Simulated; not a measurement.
# Ba2CaMoO6, PBE: a self-consistent calculation at fixed positions

Program: an electronic-structure code (development build), plane waves with its own PAW datasets. The cell is strained, with displaced atoms. It was generated, and needn't be a real material.

## Input

Lengths are in Å, energies in eV and positions fractional. Keys for the starting density, mixing and convergence are left out.

```yaml
crystal:
  lattice:
    - [0.013691, 4.152028, 4.128537]
    - [4.222969, -0.059865, 4.202093]
    - [4.158182, 4.160797, 0.004922]
  atoms:
    - { symbol: Ba, position: [0.238563, 0.258766, 0.251622] }
    - { symbol: Ba, position: [0.725024, 0.755362, 0.768576] }
    - { symbol: Ca, position: [0.992185, 0.000148, 0.998403] }
    - { symbol: Mo, position: [0.507465, 0.50158, 0.503687] }
    - { symbol: O, position: [0.723988, 0.27609, 0.26074] }
    - { symbol: O, position: [0.277497, 0.732584, 0.273111] }
    - { symbol: O, position: [0.261451, 0.723089, 0.733764] }
    - { symbol: O, position: [0.745461, 0.267217, 0.728067] }
    - { symbol: O, position: [0.270687, 0.277057, 0.715822] }
    - { symbol: O, position: [0.739786, 0.724007, 0.27218] }
kpoints:
  mp_grid: { grid: [4, 4, 4], shift: [0.0, 0.5, 0.5] }
magnetization:
  spin_polarized: false
scf:
  occupations: { method: gaussian, width: 0.0988 }
  lower_state_search: "off"
hamiltonian:
  pseudopotentials: { kind: paw }
  xc: pbe
basis:
  ecutwfc: 420
```

## Result

- Free energy: -22088.3972 eV per cell, -2208.8397 eV per atom (its zero depends on the PAW datasets)
- Energy extrapolated to zero smearing: -22088.3972 eV per cell
- Valence electrons: 80
- k-points at the start of the run: 32
- Spin: not polarised

Electrons near each atom are the smooth valence density's integral over a sphere (radii in Å: Ba 1.40, Ca 1.40, Mo 1.40, O 0.95). The spheres may overlap, only waves up to 11 Å⁻¹ are summed, and the values aren't ionic charges.

| Atom | Electrons |
|---|---|
| Ba 1 | 7.36 |
| Ba 2 | 7.36 |
| Ca 3 | 8.89 |
| Mo 4 | 13.77 |
| O 5 | 5.70 |
| O 6 | 5.70 |
| O 7 | 5.73 |
| O 8 | 5.72 |
| O 9 | 5.70 |
| O 10 | 5.74 |

Long-wave Fourier components of the smooth valence density, as its integral over the cell times exp(-iG·r), in electrons:

| h k l | d, Å | Re | Im |
|---|---|---|---|
| 0 1 0 | 4.900 | -7.89 | 0.07 |
| 1 1 1 | 4.808 | -6.70 | 1.23 |
| 0 0 1 | 4.800 | -6.59 | 0.17 |
| 1 0 0 | 4.786 | -6.81 | 0.85 |
| 1 0 1 | 4.186 | 16.7 | 0.68 |
| 0 1 1 | 4.183 | 16.9 | 1.06 |
| 1 1 0 | 4.162 | 16.8 | -0.85 |
| 1 2 1 | 2.978 | 11.4 | -1.85 |
| 1 -1 0 | 2.977 | 11.2 | 1.08 |
| 0 1 -1 | 2.976 | 11.5 | 0.34 |
| 1 1 2 | 2.941 | 11.0 | -0.44 |
| 2 1 1 | 2.928 | 10.8 | 3.03 |
| 1 0 -1 | 2.923 | 10.8 | 0.94 |
| 1 -1 1 | 2.547 | -2.00 | 0.36 |

This state isn't known to be the ground state.
